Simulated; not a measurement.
# Co2Cl2, r2SCAN: a self-consistent calculation at fixed positions

Program: an electronic-structure code (development build), plane waves with its own PAW datasets. The cell is a known structure type with other elements put in, at an estimated volume. It was generated, and needn't be a real material.

## Input

Lengths are in Å, energies in eV and positions fractional. Keys for the starting density, mixing and convergence are left out.

```yaml
crystal:
  lattice:
    - [2.838707, 2.073846, 0.0]
    - [2.838707, -2.073846, 0.0]
    - [1.030686, 0.0, -6.128889]
  atoms:
    - { symbol: Co, position: [0.4967, 0.0033, 0.0], spin: 3.0 }
    - { symbol: Co, position: [0.0033, 0.4967, 0.5], spin: 3.0 }
    - { symbol: Cl, position: [0.4073, 0.5719, 0.7398] }
    - { symbol: Cl, position: [0.5719, 0.4073, 0.2398] }
kpoints:
  mp_grid: { grid: [5, 5, 3], shift: [0.0, 0.0, 0.0] }
magnetization:
  spin_polarized: true
scf:
  occupations: { method: gaussian, width: 0.0262 }
hamiltonian:
  pseudopotentials: { kind: paw }
  xc: r2scan
basis:
  ecutwfc: 500
```

## Result

- Free energy: -12430.8569 eV per cell, -3107.7142 eV per atom (its zero depends on the PAW datasets)
- Energy extrapolated to zero smearing: -12430.8569 eV per cell
- Valence electrons: 48
- k-points at the start of the run: 24
- Spin: collinear
- Total spin moment of the cell: about 4.0 μB

Electrons near each atom are the smooth valence density's integral over a sphere (radii in Å: Co 1.39, Cl 1.28). The spheres may overlap, only waves up to 11 Å⁻¹ are summed, and the values aren't ionic charges. The spin moments are the program's own, from other spheres that don't overlap.

| Atom | Electrons | Spin moment, μB |
|---|---|---|
| Co 1 | 16.34 | 1.82 |
| Co 2 | 16.34 | 1.82 |
| Cl 3 | 6.39 | 0.06 |
| Cl 4 | 6.39 | 0.06 |

Long-wave Fourier components of the smooth valence density, as its integral over the cell times exp(-iG·r), in electrons:

| h k l | d, Å | Re | Im |
|---|---|---|---|
| 0 1 0 | 3.333 | -6.95 | -1.01 |
| 1 0 0 | 3.333 | -6.95 | -1.01 |
| 0 0 2 | 3.064 | 18.4 | -0.95 |
| 0 1 1 | 3.057 | 21.9 | -0.48 |
| 1 0 1 | 3.057 | -21.9 | 0.48 |
| 0 1 -1 | 2.814 | 27.5 | 0.01 |
| 1 0 -1 | 2.814 | -27.5 | -0.01 |
| 1 1 0 | 2.799 | -18.1 | 0.85 |
| 0 1 2 | 2.376 | 4.02 | 0.31 |
| 1 0 2 | 2.376 | 4.02 | 0.31 |
| 1 1 2 | 2.262 | -25.1 | -1.00 |
| 0 1 -2 | 2.152 | 2.87 | -0.62 |
| 1 0 -2 | 2.152 | 2.87 | -0.62 |
| 1 -1 0 | 2.074 | -18.5 | 0.00 |

This state isn't known to be the ground state.
